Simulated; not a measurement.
# Y2Ni4, PBE0: a self-consistent calculation at fixed positions

Program: an electronic-structure code (development build), plane waves with its own PAW datasets. The cell is strained, with displaced atoms. It was generated, and needn't be a real material.

## Input

Lengths are in Å, energies in eV and positions fractional. Keys for the starting density, mixing and convergence are left out.

```yaml
crystal:
  lattice:
    - [-0.013268, 3.715301, 3.699269]
    - [3.667083, 0.016958, 3.669042]
    - [3.650915, 3.668905, 0.033127]
  atoms:
    - { symbol: "Y", position: [0.011781, 0.981066, 0.994379] }
    - { symbol: "Y", position: [0.257262, 0.231834, 0.265509] }
    - { symbol: Ni, position: [0.62463, 0.632955, 0.612412] }
    - { symbol: Ni, position: [0.126598, 0.647353, 0.606967] }
    - { symbol: Ni, position: [0.636933, 0.622729, 0.118826] }
    - { symbol: Ni, position: [0.605039, 0.121675, 0.644924] }
kpoints:
  mp_grid: { grid: [3, 3, 3], shift: [0, 0, 0] }
magnetization:
  spin_polarized: false
scf:
  occupations: { method: gaussian, width: 0.0457 }
hamiltonian:
  pseudopotentials: { kind: paw }
  xc: pbe0
basis:
  ecutwfc: 420
```

## Result

The hybrid ran on the mesh above. Its free energy and density were then corrected to a 4×4×4 mesh, by adding the change that a PBE run showed between the two meshes.

- Free energy: -31054.3889 eV per cell, -5175.7315 eV per atom (its zero depends on the PAW datasets)
- Valence electrons: 94
- k-points at the start of the run: 14
- Spin: not polarised

Electrons near each atom are the smooth valence density's integral over a sphere (radii in Å: Y 1.40, Ni 1.38). The spheres may overlap, only waves up to 11 Å⁻¹ are summed, and the values aren't ionic charges.

| Atom | Electrons |
|---|---|
| Y 1 | 8.92 |
| Y 2 | 8.92 |
| Ni 3 | 17.67 |
| Ni 4 | 17.67 |
| Ni 5 | 17.66 |
| Ni 6 | 17.67 |

Long-wave Fourier components of the smooth valence density, as its integral over the cell times exp(-iG·r), in electrons:

| h k l | d, Å | Re | Im |
|---|---|---|---|
| 1 0 0 | 4.275 | -15.8 | 13.5 |
| 1 1 1 | 4.254 | -15.4 | -13.5 |
| 0 1 0 | 4.228 | -11.8 | 17.8 |
| 0 0 1 | 4.204 | -15.7 | 14.6 |
| 1 0 1 | 3.683 | 0.28 | 0.62 |
| 1 1 0 | 3.667 | -1.55 | -0.45 |
| 0 1 1 | 3.666 | 0.72 | 0.78 |
| 2 1 1 | 2.621 | 8.58 | 0.51 |
| 1 -1 0 | 2.609 | 8.63 | -4.99 |
| 1 2 1 | 2.594 | 8.35 | -1.41 |
| 1 0 -1 | 2.591 | 8.32 | 4.92 |
| 1 1 2 | 2.588 | 8.52 | -2.01 |
| 0 1 -1 | 2.577 | 8.05 | -5.07 |
| 2 0 1 | 2.235 | 16.9 | 22.5 |

This state isn't known to be the ground state.
